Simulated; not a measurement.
# Cl8CuLi6, PBE +U: a self-consistent calculation at fixed positions

Program: an electronic-structure code (development build), plane waves with its own PAW datasets. The cell is a known structure type with other elements put in, then strained and with its atoms displaced. It was generated, and needn't be a real material.

## Input

Lengths are in Å, energies in eV and positions fractional. Keys for the starting density, mixing and convergence are left out.

```yaml
crystal:
  lattice:
    - [0.203776, 4.950469, 5.140836]
    - [5.056371, 0.121838, 5.222774]
    - [5.184948, 5.160984, -0.006739]
  atoms:
    - { symbol: Cl, position: [0.255695, 0.246309, 0.249617] }
    - { symbol: Cl, position: [0.745241, 0.751983, 0.757262] }
    - { symbol: Cu, position: [0.006063, 0.004555, 0.994582], spin: 1.0 }
    - { symbol: Li, position: [0.499861, 0.99857, 0.999007] }
    - { symbol: Li, position: [0.493633, 0.00457, 0.49851] }
    - { symbol: Li, position: [3.0e-06, 0.500673, 0.499696] }
    - { symbol: Li, position: [0.994223, 0.505777, 0.99955] }
    - { symbol: Li, position: [0.500093, 0.494178, 0.004417] }
    - { symbol: Li, position: [0.002321, 0.997904, 0.488007] }
    - { symbol: Cl, position: [0.757135, 0.24418, 0.238606] }
    - { symbol: Cl, position: [0.251441, 0.751994, 0.250082] }
    - { symbol: Cl, position: [0.243003, 0.751844, 0.750322] }
    - { symbol: Cl, position: [0.749113, 0.248538, 0.7583] }
    - { symbol: Cl, position: [0.243882, 0.251209, 0.757545] }
    - { symbol: Cl, position: [0.745665, 0.755127, 0.247688] }
kpoints:
  mp_grid: { grid: [3, 3, 3], shift: [0.0, 0.0, 0.5] }
magnetization:
  spin_polarized: true
scf:
  occupations: { method: fermi_dirac }
  lower_state_search: "off"
hamiltonian:
  pseudopotentials: { kind: paw }
  xc: pbe
  hubbard: { projectors: atomic, sites: [{ species: Cu, l: d, u_eff: 6.55 }] }
basis:
  ecutwfc: 420
```

## Result

- Free energy: -16511.2939 eV per cell, -1100.7529 eV per atom (its zero depends on the PAW datasets)
- Energy extrapolated to zero smearing: -16511.2480 eV per cell
- Valence electrons: 93
- k-points at the start of the run: 14
- Spin: collinear
- Total spin moment of the cell: about 0.9 μB

Electrons near each atom are the smooth valence density's integral over a sphere (radii in Å: Cl 1.28, Cu 1.40, Li 1.40). The spheres may overlap, only waves up to 11 Å⁻¹ are summed, and the values aren't ionic charges. The spin moments are the program's own, from other spheres that don't overlap.

| Atom | Electrons | Spin moment, μB |
|---|---|---|
| Cl 1 | 6.29 | 0.00 |
| Cl 2 | 6.28 | 0.00 |
| Cu 3 | 18.28 | 0.33 |
| Li 4 | 2.77 | 0.00 |
| Li 5 | 2.70 | 0.00 |
| Li 6 | 2.66 | 0.00 |
| Li 7 | 2.74 | 0.00 |
| Li 8 | 2.72 | 0.00 |
| Li 9 | 2.71 | 0.00 |
| Cl 10 | 6.24 | 0.10 |
| Cl 11 | 6.23 | 0.09 |
| Cl 12 | 6.22 | 0.10 |
| Cl 13 | 6.22 | 0.10 |
| Cl 14 | 6.26 | 0.04 |
| Cl 15 | 6.24 | 0.04 |

Eigenvalues of the Hubbard occupation matrices (spin up; spin down):

- Cu 3 3d: 0.99 0.99 1.00 1.00 1.00; 0.78 0.97 1.00 1.00 1.00

Long-wave Fourier components of the smooth valence density, as its integral over the cell times exp(-iG·r), in electrons:

| h k l | d, Å | Re | Im |
|---|---|---|---|
| 0 0 1 | 5.983 | 18.9 | 0.33 |
| 1 1 1 | 5.972 | 17.5 | -0.71 |
| 0 1 0 | 5.774 | 18.2 | -0.48 |
| 1 0 0 | 5.652 | 17.4 | -0.69 |
| 1 1 0 | 5.184 | 12.2 | -1.17 |
| 0 1 1 | 5.010 | 12.4 | -1.04 |
| 1 0 1 | 4.986 | 12.3 | 1.19 |
| 1 1 2 | 3.658 | 11.8 | -0.61 |
| 1 2 1 | 3.631 | 11.6 | -2.08 |
| 0 1 -1 | 3.627 | 11.6 | -0.97 |
| 1 0 -1 | 3.575 | 11.6 | -0.59 |
| 2 1 1 | 3.561 | 11.5 | -1.18 |
| 1 -1 0 | 3.422 | 11.5 | -0.09 |
| 1 1 -1 | 3.127 | 14.8 | -1.24 |

This state isn't known to be the ground state.
